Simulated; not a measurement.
# Te2I4, r2SCAN: a self-consistent calculation at fixed positions

Program: an electronic-structure code (development build), plane waves with its own PAW datasets. The cell is a known structure type with other elements put in, then strained and with its atoms displaced. It was generated, and needn't be a real material.

## Input

Lengths are in Å, energies in eV and positions fractional. Keys for the starting density, mixing and convergence are left out.

```yaml
crystal:
  lattice:
    - [4.404613, -0.093526, 0.107493]
    - [-0.093526, 4.453418, 0.041647]
    - [0.304161, 0.117845, 13.033184]
  atoms:
    - { symbol: Te, position: [0.246645, 0.732268, 0.251439] }
    - { symbol: Te, position: [0.751285, 0.252288, 0.73811] }
    - { symbol: I, position: [0.239869, 0.247695, 0.383847] }
    - { symbol: I, position: [0.24779, 0.217075, 0.889101] }
    - { symbol: I, position: [0.731637, 0.743718, 0.621996] }
    - { symbol: I, position: [0.73509, 0.75368, 0.099286] }
kpoints:
  mp_grid: { grid: [4, 4, 2], shift: [0.5, 0.5, 0.0] }
magnetization:
  spin_polarized: false
scf:
  occupations: { method: fermi_dirac }
  lower_state_search: "off"
hamiltonian:
  pseudopotentials: { kind: paw }
  xc: r2scan
basis:
  ecutwfc: 500
```

## Result

- Free energy: -44098.1039 eV per cell, -7349.6840 eV per atom (its zero depends on the PAW datasets)
- Energy extrapolated to zero smearing: -44098.0257 eV per cell
- Valence electrons: 100
- k-points at the start of the run: 16
- Spin: not polarised

Electrons near each atom are the smooth valence density's integral over a sphere (radii in Å: Te 1.40, I 1.40). The spheres may overlap, only waves up to 11 Å⁻¹ are summed, and the values aren't ionic charges.

| Atom | Electrons |
|---|---|
| Te 1 | 14.01 |
| Te 2 | 14.08 |
| I 3 | 15.07 |
| I 4 | 15.07 |
| I 5 | 15.11 |
| I 6 | 15.04 |

Long-wave Fourier components of the smooth valence density, as its integral over the cell times exp(-iG·r), in electrons:

| h k l | d, Å | Re | Im |
|---|---|---|---|
| 0 0 1 | 13.020 | 0.64 | 1.33 |
| 0 0 2 | 6.510 | -18.0 | -1.31 |
| 0 1 0 | 4.450 | 1.09 | 0.10 |
| 1 0 0 | 4.398 | -1.40 | -0.17 |
| 0 0 3 | 4.340 | 8.95 | -1.71 |
| 0 1 1 | 4.237 | 24.2 | 4.08 |
| 1 0 1 | 4.229 | -25.4 | -0.76 |
| 0 1 -1 | 4.185 | -19.1 | -0.30 |
| 1 0 -1 | 4.107 | 24.1 | 0.98 |
| 1 0 2 | 3.729 | 47.6 | 4.20 |
| 0 1 2 | 3.708 | 46.1 | 3.56 |
| 0 1 -2 | 3.640 | -41.8 | -1.98 |
| 1 0 -2 | 3.565 | -47.5 | -2.29 |
| 0 0 4 | 3.255 | -20.6 | 1.42 |

This state isn't known to be the ground state.
